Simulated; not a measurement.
# Tl2Cl8Ca2, a composed functional: a self-consistent calculation at fixed positions

Program: an electronic-structure code (development build), plane waves with its own PAW datasets. The cell is a known structure type with other elements put in, then strained and with its atoms displaced. It was generated, and needn't be a real material.

## Input

Lengths are in Å, energies in eV and positions fractional. Keys for the starting density, mixing and convergence are left out.

```yaml
crystal:
  lattice:
    - [-0.203575, 6.590552, 0.12077]
    - [6.779351, -0.203575, -0.175503]
    - [3.483037, 3.059199, -7.334734]
  atoms:
    - { symbol: Tl, position: [0.375076, 0.108719, 0.771847] }
    - { symbol: Tl, position: [0.606861, 0.870115, 0.261136] }
    - { symbol: Cl, position: [0.722512, 0.361486, 0.583622] }
    - { symbol: Cl, position: [0.838567, 0.724349, 0.104095] }
    - { symbol: Cl, position: [0.201102, 0.054963, 0.571865] }
    - { symbol: Cl, position: [0.531159, 0.206303, 0.073915] }
    - { symbol: Cl, position: [0.248552, 0.633652, 0.438808] }
    - { symbol: Cl, position: [0.140563, 0.300289, 0.900231] }
    - { symbol: Cl, position: [0.784767, 0.975053, 0.410076] }
    - { symbol: Cl, position: [0.468854, 0.806691, 0.938259] }
    - { symbol: Ca, position: [0.863996, 0.589422, 0.749147] }
    - { symbol: Ca, position: [0.122529, 0.370148, 0.253296] }
kpoints:
  mp_grid: { grid: [3, 3, 3], shift: [0.5, 0.0, 0.0] }
magnetization:
  spin_polarized: false
scf:
  occupations: { method: cold, width: 0.0113 }
  lower_state_search: "off"
hamiltonian:
  pseudopotentials: { kind: paw }
  xc: { exchange: r2scan, correlation: pbe }
basis:
  ecutwfc: 500
```

## Result

- Free energy: -35241.6770 eV per cell, -2936.8064 eV per atom (its zero depends on the PAW datasets)
- Energy extrapolated to zero smearing: -35241.6770 eV per cell
- Valence electrons: 102
- k-points at the start of the run: 14
- Spin: not polarised

Electrons near each atom are the smooth valence density's integral over a sphere (radii in Å: Tl 1.40, Cl 1.28, Ca 1.40). The spheres may overlap, only waves up to 11 Å⁻¹ are summed, and the values aren't ionic charges.

| Atom | Electrons |
|---|---|
| Tl 1 | 11.64 |
| Tl 2 | 11.65 |
| Cl 3 | 6.34 |
| Cl 4 | 6.36 |
| Cl 5 | 6.28 |
| Cl 6 | 6.32 |
| Cl 7 | 6.32 |
| Cl 8 | 6.32 |
| Cl 9 | 6.37 |
| Cl 10 | 6.40 |
| Ca 11 | 8.20 |
| Ca 12 | 8.18 |

Long-wave Fourier components of the smooth valence density, as its integral over the cell times exp(-iG·r), in electrons:

| h k l | d, Å | Re | Im |
|---|---|---|---|
| 0 0 1 | 7.297 | -0.22 | -0.41 |
| 0 1 1 | 6.259 | 11.0 | -2.35 |
| 1 0 0 | 6.076 | -7.52 | -0.04 |
| 0 1 0 | 6.020 | 7.96 | -1.76 |
| 1 0 1 | 5.922 | 2.13 | 0.17 |
| 1 -1 0 | 4.862 | -3.43 | 0.99 |
| 1 1 1 | 4.582 | -1.25 | 0.02 |
| 1 -1 -1 | 4.167 | -28.0 | 0.67 |
| 0 1 2 | 4.048 | -4.77 | 3.89 |
| 1 0 -1 | 3.977 | -13.8 | -0.92 |
| 1 -1 1 | 3.935 | 32.1 | -3.04 |
| 1 1 2 | 3.899 | 29.4 | -0.76 |
| 1 1 0 | 3.862 | -31.9 | -3.45 |
| 0 1 -1 | 3.857 | -10.2 | 1.27 |

This state isn't known to be the ground state.
